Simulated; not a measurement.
# CoSe4PCu2, LDA: a self-consistent calculation at fixed positions

Program: an electronic-structure code (development build), plane waves with its own PAW datasets. The cell is a known structure type with other elements put in, at an estimated volume. It was generated, and needn't be a real material.

## Input

Lengths are in Å, energies in eV and positions fractional. Keys for the starting density, mixing and convergence are left out.

```yaml
crystal:
  lattice:
    - [0.0, 5.57974236, 0.0]
    - [5.57974236, 0.0, 0.0]
    - [2.78987118, 2.78987118, -5.56960147]
  atoms:
    - { symbol: Co, position: [0.0, 0.0, 0.0] }
    - { symbol: Se, position: [0.3702, 0.3702, 0.7384] }
    - { symbol: Se, position: [0.6298, 0.1086, 0.2616] }
    - { symbol: Se, position: [0.8914, 0.8914, 0.7384] }
    - { symbol: Se, position: [0.1086, 0.6298, 0.2616] }
    - { symbol: P, position: [0.5, 0.5, 0.0] }
    - { symbol: Cu, position: [0.75, 0.25, 0.5] }
    - { symbol: Cu, position: [0.25, 0.75, 0.5] }
kpoints:
  mp_grid: { grid: [4, 4, 3], shift: [0.5, 0.5, 0.5] }
magnetization:
  spin_polarized: false
scf:
  occupations: { method: fermi_dirac, width: 0.0634 }
  lower_state_search: "off"
hamiltonian:
  pseudopotentials: { kind: paw }
  xc: lda
basis:
  ecutwfc: 420
```

## Result

- Free energy: -40432.9033 eV per cell, -5054.1129 eV per atom (its zero depends on the PAW datasets)
- Energy extrapolated to zero smearing: -40432.8532 eV per cell
- Valence electrons: 124
- k-points at the start of the run: 16
- Spin: not polarised

Electrons near each atom are the smooth valence density's integral over a sphere (radii in Å: Co 1.39, Se 1.40, P 1.39, Cu 1.40). The spheres may overlap, only waves up to 11 Å⁻¹ are summed, and the values aren't ionic charges.

| Atom | Electrons |
|---|---|
| Co 1 | 16.57 |
| Se 2 | 15.02 |
| Se 3 | 15.02 |
| Se 4 | 15.02 |
| Se 5 | 15.02 |
| P 6 | 4.14 |
| Cu 7 | 18.66 |
| Cu 8 | 18.66 |

Long-wave Fourier components of the smooth valence density, as its integral over the cell times exp(-iG·r), in electrons:

| h k l | d, Å | Re | Im |
|---|---|---|---|
| 0 0 1 | 5.570 | -19.9 | 0.00 |
| 0 1 0 | 4.989 | 14.2 | 0.00 |
| 0 1 1 | 4.989 | 14.2 | 0.00 |
| 1 0 0 | 4.989 | 14.2 | 0.00 |
| 1 0 1 | 4.989 | 14.2 | 0.00 |
| 1 1 1 | 3.946 | -15.3 | 0.00 |
| 1 -1 0 | 3.946 | -15.3 | 0.00 |
| 1 1 0 | 3.220 | 44.9 | 44.9 |
| 1 1 2 | 3.220 | 44.9 | -44.9 |
| 1 -1 1 | 3.220 | 44.9 | 44.9 |
| 1 -1 -1 | 3.220 | 44.9 | -44.9 |
| 0 1 2 | 3.091 | 8.76 | 0.00 |
| 0 1 -1 | 3.091 | 8.76 | 0.00 |
| 1 0 2 | 3.091 | 8.76 | 0.00 |

This state isn't known to be the ground state.
